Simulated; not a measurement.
# Na5ReO6, a composed functional: a self-consistent calculation at fixed positions

Program: an electronic-structure code (development build), plane waves with its own PAW datasets. The cell is a slab in vacuum. It was generated, and needn't be a real material.

## Input

Lengths are in Å, energies in eV and positions fractional. Keys for the starting density, mixing and convergence are left out.

```yaml
crystal:
  lattice:
    - [5.140653, 0.0, 0.0]
    - [1.354537, -8.188045, 0.0]
    - [0.0, 0.0, 19.31421101]
  atoms:
    - { symbol: Na, position: [0.123887, 0.763556, 0.49440803] }
    - { symbol: Na, position: [0.628898, 0.89806, 0.444782] }
    - { symbol: Na, position: [0.143703, 0.411833, 0.44009046] }
    - { symbol: Na, position: [0.622764, 0.255553, 0.50544216] }
    - { symbol: Na, position: [0.22595, 0.12411, 0.55990954] }
    - { symbol: Re, position: [0.689141, 0.634545, 0.55595823] }
    - { symbol: O, position: [0.853602, 0.64554, 0.46761961] }
    - { symbol: O, position: [0.339762, 0.137259, 0.45200943] }
    - { symbol: O, position: [0.902316, 0.029532, 0.49100551] }
    - { symbol: O, position: [0.461458, 0.53367, 0.51376094] }
    - { symbol: O, position: [0.507303, 0.832324, 0.55321374] }
    - { symbol: O, position: [0.90967, 0.424917, 0.5477284] }
kpoints:
  mp_grid: { grid: [4, 3, 1], shift: [0.5, 0.5, 0.0] }
magnetization:
  spin_polarized: false
scf:
  occupations: { method: fermi_dirac }
  lower_state_search: "off"
hamiltonian:
  pseudopotentials: { kind: paw }
  xc: { exchange: { rpw86: 0.19, b88: 0.81 }, correlation: lyp }
efield:
  axis: 3
  dipole_correction: true
basis:
  ecutwfc: 420
```

## Result

- Free energy: -21771.5340 eV per cell, -1814.2945 eV per atom (its zero depends on the PAW datasets)
- Energy extrapolated to zero smearing: -21771.4044 eV per cell
- Valence electrons: 96
- k-points at the start of the run: 6
- Spin: not polarised

Electrons near each atom are the smooth valence density's integral over a sphere (radii in Å: Na 1.40, Re 1.40, O 0.95). The spheres may overlap, only waves up to 11 Å⁻¹ are summed, and the values aren't ionic charges.

| Atom | Electrons |
|---|---|
| Na 1 | 8.81 |
| Na 2 | 8.59 |
| Na 3 | 8.33 |
| Na 4 | 8.57 |
| Na 5 | 8.36 |
| Re 6 | 14.80 |
| O 7 | 5.72 |
| O 8 | 5.45 |
| O 9 | 5.45 |
| O 10 | 5.77 |
| O 11 | 5.76 |
| O 12 | 5.63 |

Long-wave Fourier components of the smooth valence density, as its integral over the cell times exp(-iG·r), in electrons:

| h k l | d, Å | Re | Im |
|---|---|---|---|
| 0 0 1 | 19.314 | -91.4 | 2.93 |
| 0 0 2 | 9.657 | 78.6 | -5.01 |
| 0 1 0 | 8.188 | -4.72 | 7.28 |
| 0 1 1 | 7.539 | 2.26 | -9.46 |
| 0 1 -1 | 7.539 | 6.55 | -4.33 |
| 0 0 3 | 6.438 | -60.2 | 5.77 |
| 0 1 2 | 6.245 | 0.03 | 10.6 |
| 0 1 -2 | 6.245 | -7.19 | 1.20 |
| 1 0 0 | 5.072 | -4.78 | 7.45 |
| 0 1 3 | 5.061 | -1.49 | -10.7 |
| 0 1 -3 | 5.061 | 6.54 | 1.57 |
| 1 0 1 | 4.905 | 1.62 | -9.45 |
| 1 0 -1 | 4.905 | 7.18 | -5.00 |
| 0 0 4 | 4.829 | 39.5 | -5.22 |

This state isn't known to be the ground state.
